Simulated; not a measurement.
# RbCl6BiCs2, a composed functional: a self-consistent calculation at fixed positions

Program: an electronic-structure code (development build), plane waves with its own PAW datasets. The cell is a known structure type with other elements put in, then strained and with its atoms displaced. It was generated, and needn't be a real material.

## Input

Lengths are in Å, energies in eV and positions fractional. Keys for the starting density, mixing and convergence are left out.

```yaml
crystal:
  lattice:
    - [-0.011392, 5.466968, 5.49731]
    - [5.62816, 0.081899, 5.404019]
    - [5.699197, 5.444714, 0.010862]
  atoms:
    - { symbol: Rb, position: [0.498416, 0.493688, 0.510531] }
    - { symbol: Cl, position: [0.76585, 0.246546, 0.234513] }
    - { symbol: Cl, position: [0.230298, 0.768095, 0.220176] }
    - { symbol: Cl, position: [0.239903, 0.756845, 0.757642] }
    - { symbol: Cl, position: [0.768134, 0.238865, 0.774532] }
    - { symbol: Cl, position: [0.216555, 0.237999, 0.772939] }
    - { symbol: Cl, position: [0.773805, 0.778235, 0.217054] }
    - { symbol: Bi, position: [0.01166, 0.99675, 0.99913] }
    - { symbol: Cs, position: [0.236895, 0.251956, 0.251462] }
    - { symbol: Cs, position: [0.755754, 0.759746, 0.740991] }
kpoints:
  mp_grid: { grid: [2, 2, 2], shift: [0, 0, 0] }
magnetization:
  spin_polarized: false
scf:
  occupations: { method: gaussian, width: 0.212 }
hamiltonian:
  pseudopotentials: { kind: paw }
  xc:
    exchange: pbe
    correlation: pbe
    exx: { coeff: 0.102, omega: 0.23 }
basis:
  ecutwfc: 420
```

## Result

The hybrid ran on the mesh above. Its free energy and density were then corrected to a 3×3×3 mesh, by adding the change that a PBE run showed between the two meshes.

- Free energy: -33505.3738 eV per cell, -3350.5374 eV per atom (its zero depends on the PAW datasets)
- Valence electrons: 84
- k-points at the start of the run: 8
- Spin: not polarised

Electrons near each atom are the smooth valence density's integral over a sphere (radii in Å: Rb 1.40, Cl 1.28, Bi 1.40, Cs 1.40). The spheres may overlap, only waves up to 11 Å⁻¹ are summed, and the values aren't ionic charges.

| Atom | Electrons |
|---|---|
| Rb 1 | 7.55 |
| Cl 2 | 6.23 |
| Cl 3 | 6.34 |
| Cl 4 | 6.24 |
| Cl 5 | 6.29 |
| Cl 6 | 6.32 |
| Cl 7 | 6.29 |
| Bi 8 | 12.87 |
| Cs 9 | 6.67 |
| Cs 10 | 6.67 |

Long-wave Fourier components of the smooth valence density, as its integral over the cell times exp(-iG·r), in electrons:

| h k l | d, Å | Re | Im |
|---|---|---|---|
| 1 0 0 | 6.408 | 10.6 | -0.82 |
| 1 1 1 | 6.391 | 8.80 | -0.39 |
| 0 0 1 | 6.369 | 9.88 | 0.68 |
| 0 1 0 | 6.263 | 8.53 | -0.19 |
| 0 1 1 | 5.669 | 18.1 | -0.17 |
| 1 1 0 | 5.444 | 18.5 | -0.42 |
| 1 0 1 | 5.414 | 18.4 | -1.18 |
| 1 0 -1 | 3.956 | 15.6 | -0.05 |
| 1 1 2 | 3.937 | 15.5 | -0.49 |
| 1 2 1 | 3.897 | 15.0 | -0.07 |
| 1 -1 0 | 3.894 | 14.9 | 0.05 |
| 2 1 1 | 3.876 | 15.5 | -1.52 |
| 0 1 -1 | 3.802 | 15.1 | 0.93 |
| 0 1 2 | 3.409 | 6.75 | 0.73 |

This state isn't known to be the ground state.
